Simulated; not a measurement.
# P4Ga6, a composed functional: a self-consistent calculation at fixed positions

Program: an electronic-structure code (development build), plane waves with its own PAW datasets. The cell is a known structure type with other elements put in, at an estimated volume. It was generated, and needn't be a real material.

## Input

Lengths are in Å, energies in eV and positions fractional. Keys for the starting density, mixing and convergence are left out.

```yaml
crystal:
  lattice:
    - [0.0, 5.621872, 0.0]
    - [5.621872, 0.0, 0.0]
    - [2.810936, 2.810936, -6.716957]
  atoms:
    - { symbol: P, position: [0.25, 0.75, 0.5] }
    - { symbol: Ga, position: [0.9941, 0.2891, 0.0118] }
    - { symbol: Ga, position: [0.7109, 0.0059, 0.9882] }
    - { symbol: Ga, position: [0.9941, 0.6991, 0.0118] }
    - { symbol: Ga, position: [0.3009, 0.0059, 0.9882] }
    - { symbol: Ga, position: [0.1398, 0.1398, 0.7204] }
    - { symbol: Ga, position: [0.8602, 0.8602, 0.2796] }
    - { symbol: P, position: [0.388, 0.388, 0.224] }
    - { symbol: P, position: [0.612, 0.612, 0.776] }
    - { symbol: P, position: [0.75, 0.25, 0.5] }
kpoints:
  mp_grid: { grid: [4, 4, 3], shift: [0.0, 0.0, 0.5] }
magnetization:
  spin_polarized: false
scf:
  occupations: { method: fermi_dirac }
  lower_state_search: "off"
hamiltonian:
  pseudopotentials: { kind: paw }
  xc: { exchange: r2scan, correlation: pbesol }
basis:
  ecutwfc: 500
```

## Result

- Free energy: -25807.7193 eV per cell, -2580.7719 eV per atom (its zero depends on the PAW datasets)
- Energy extrapolated to zero smearing: -25807.6016 eV per cell
- Valence electrons: 98
- k-points at the start of the run: 17
- Spin: not polarised

Electrons near each atom are the smooth valence density's integral over a sphere (radii in Å: P 1.39, Ga 1.40). The spheres may overlap, only waves up to 11 Å⁻¹ are summed, and the values aren't ionic charges.

| Atom | Electrons |
|---|---|
| P 1 | 3.86 |
| Ga 2 | 12.39 |
| Ga 3 | 12.39 |
| Ga 4 | 12.39 |
| Ga 5 | 12.39 |
| Ga 6 | 11.99 |
| Ga 7 | 11.99 |
| P 8 | 3.80 |
| P 9 | 3.80 |
| P 10 | 3.87 |

Long-wave Fourier components of the smooth valence density, as its integral over the cell times exp(-iG·r), in electrons:

| h k l | d, Å | Re | Im |
|---|---|---|---|
| 0 0 1 | 6.717 | 36.2 | 0.00 |
| 0 1 0 | 5.186 | 25.2 | -1.06 |
| 0 1 1 | 5.186 | 25.2 | 1.06 |
| 1 0 0 | 5.186 | 25.2 | 1.06 |
| 1 0 1 | 5.186 | 25.2 | -1.06 |
| 1 1 1 | 3.975 | 9.01 | 0.00 |
| 1 -1 0 | 3.975 | 9.01 | 0.00 |
| 0 1 2 | 3.503 | -0.58 | 2.79 |
| 0 1 -1 | 3.503 | -0.58 | -2.79 |
| 1 0 2 | 3.503 | -0.58 | -2.79 |
| 1 0 -1 | 3.503 | -0.58 | 2.79 |
| 1 1 0 | 3.421 | -9.25 | 0.00 |
| 1 1 2 | 3.421 | -9.25 | 0.00 |
| 1 -1 1 | 3.421 | -9.25 | 0.00 |

This state isn't known to be the ground state.
